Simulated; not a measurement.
# Pb4O2As2Cl2, r2SCAN: a self-consistent calculation at fixed positions

Program: an electronic-structure code (development build), plane waves with its own PAW datasets. The cell is a known structure type with other elements put in, then strained and with its atoms displaced. It was generated, and needn't be a real material.

## Input

Lengths are in Å, energies in eV and positions fractional. Keys for the starting density, mixing and convergence are left out.

```yaml
crystal:
  lattice:
    - [-5.729189, 0.002632, 0.002382]
    - [0.002634, -5.733426, 0.001971]
    - [-0.003928, 2.864555, 6.277238]
  atoms:
    - { symbol: Pb, position: [0.777965, 0.906746, 0.298447] }
    - { symbol: Pb, position: [0.238483, 0.397333, 0.303782] }
    - { symbol: Pb, position: [0.775428, 0.614827, 0.715057] }
    - { symbol: Pb, position: [0.209403, 0.106712, 0.701769] }
    - { symbol: O, position: [0.011623, 0.261437, 0.499257] }
    - { symbol: O, position: [0.002641, 0.736672, 0.492056] }
    - { symbol: As, position: [0.488917, 0.249041, 0.490848] }
    - { symbol: As, position: [0.480483, 0.742698, 0.492027] }
    - { symbol: Cl, position: [0.780276, 0.247043, 0.996948] }
    - { symbol: Cl, position: [0.235563, 0.740406, 0.991934] }
kpoints:
  mp_grid: { grid: [3, 4, 3], shift: [0.0, 0.5, 0.0] }
magnetization:
  spin_polarized: false
scf:
  occupations: { method: gaussian, width: 0.1241 }
  lower_state_search: "off"
hamiltonian:
  pseudopotentials: { kind: paw }
  xc: r2scan
basis:
  ecutwfc: 500
```

## Result

- Free energy: -60712.4022 eV per cell, -6071.2402 eV per atom (its zero depends on the PAW datasets)
- Energy extrapolated to zero smearing: -60712.3791 eV per cell
- Valence electrons: 112
- k-points at the start of the run: 18
- Spin: not polarised

Electrons near each atom are the smooth valence density's integral over a sphere (radii in Å: Pb 1.40, O 0.95, As 1.40, Cl 1.28). The spheres may overlap, only waves up to 11 Å⁻¹ are summed, and the values aren't ionic charges.

| Atom | Electrons |
|---|---|
| Pb 1 | 12.10 |
| Pb 2 | 12.35 |
| Pb 3 | 12.05 |
| Pb 4 | 12.14 |
| O 5 | 5.68 |
| O 6 | 5.66 |
| As 7 | 14.64 |
| As 8 | 14.58 |
| Cl 9 | 6.18 |
| Cl 10 | 6.18 |

Long-wave Fourier components of the smooth valence density, as its integral over the cell times exp(-iG·r), in electrons:

| h k l | d, Å | Re | Im |
|---|---|---|---|
| 0 0 1 | 6.278 | -39.5 | -0.96 |
| 1 0 0 | 5.729 | -6.08 | -3.06 |
| 0 1 0 | 5.217 | -0.89 | -0.10 |
| 0 1 -1 | 5.214 | 1.56 | 1.09 |
| 1 0 1 | 4.234 | 12.8 | 6.38 |
| 1 0 -1 | 4.230 | 13.5 | 1.17 |
| 1 -1 1 | 3.858 | 10.9 | 0.35 |
| 1 -1 0 | 3.858 | 13.8 | 1.87 |
| 1 1 0 | 3.856 | -11.4 | 1.17 |
| 1 1 -1 | 3.854 | -13.8 | -0.32 |
| 0 1 1 | 3.382 | -0.18 | 0.45 |
| 0 1 -2 | 3.379 | -0.93 | 0.69 |
| 0 0 2 | 3.139 | 11.4 | 4.87 |
| 1 1 1 | 2.912 | 33.8 | -1.80 |

This state isn't known to be the ground state.
